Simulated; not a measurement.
# Sn2Zr6, r2SCAN: a self-consistent calculation at fixed positions

Program: an electronic-structure code (development build), plane waves with its own PAW datasets. The cell is a known structure type with other elements put in, at an estimated volume, with no exact symmetry. It was generated, and needn't be a real material.

## Input

Lengths are in Å, energies in eV and positions fractional. Keys for the starting density, mixing and convergence are left out.

```yaml
crystal:
  lattice:
    - [5.66860954, 0.00148124, 0.00277783]
    - [0.00148124, 5.66507494, -0.00061046]
    - [0.00277783, -0.00061046, 5.67108971]
  atoms:
    - { symbol: Sn, position: [0.976629, 0.963722, 0.026305] }
    - { symbol: Sn, position: [0.51043, 0.477342, 0.529286] }
    - { symbol: Zr, position: [0.269315, 0.022774, 0.503394] }
    - { symbol: Zr, position: [0.48801, 0.765273, 0.004613] }
    - { symbol: Zr, position: [0.74396, 0.02107, 0.433295] }
    - { symbol: Zr, position: [0.51211, 0.261801, 0.992744] }
    - { symbol: Zr, position: [0.008491, 0.487431, 0.739324] }
    - { symbol: Zr, position: [0.983326, 0.529375, 0.236925] }
kpoints:
  mp_grid: { grid: [3, 3, 3], shift: [0.5, 0.0, 0.5] }
magnetization:
  spin_polarized: false
scf:
  occupations: { method: fermi_dirac, width: 0.0154 }
  lower_state_search: "off"
hamiltonian:
  pseudopotentials: { kind: paw }
  xc: r2scan
basis:
  ecutwfc: 500
```

## Result

- Free energy: -37248.9487 eV per cell, -4656.1186 eV per atom (its zero depends on the PAW datasets)
- Energy extrapolated to zero smearing: -37248.9438 eV per cell
- Valence electrons: 100
- k-points at the start of the run: 14
- Spin: not polarised

Electrons near each atom are the smooth valence density's integral over a sphere (radii in Å: Sn 1.40, Zr 1.40). The spheres may overlap, only waves up to 11 Å⁻¹ are summed, and the values aren't ionic charges.

| Atom | Electrons |
|---|---|
| Sn 1 | 12.52 |
| Sn 2 | 12.47 |
| Zr 3 | 10.06 |
| Zr 4 | 10.08 |
| Zr 5 | 10.19 |
| Zr 6 | 10.10 |
| Zr 7 | 10.04 |
| Zr 8 | 10.12 |

Long-wave Fourier components of the smooth valence density, as its integral over the cell times exp(-iG·r), in electrons:

| h k l | d, Å | Re | Im |
|---|---|---|---|
| 0 0 1 | 5.671 | 1.03 | -3.37 |
| 1 0 0 | 5.669 | -1.65 | 3.10 |
| 0 1 0 | 5.665 | 0.05 | -0.68 |
| 1 0 1 | 4.011 | 10.2 | -1.98 |
| 0 1 -1 | 4.008 | 1.76 | 12.6 |
| 1 1 0 | 4.008 | 3.44 | 5.13 |
| 0 1 1 | 4.008 | 7.59 | -0.74 |
| 1 0 -1 | 4.007 | 0.66 | 5.05 |
| 1 -1 0 | 4.006 | 2.09 | -4.37 |
| 1 1 1 | 3.274 | 4.71 | 2.89 |
| 1 -1 1 | 3.273 | 0.59 | 1.85 |
| 1 1 -1 | 3.272 | -2.06 | 2.87 |
| 1 -1 -1 | 3.271 | -0.94 | 1.00 |
| 0 0 2 | 2.836 | 24.1 | -2.85 |

This state isn't known to be the ground state.
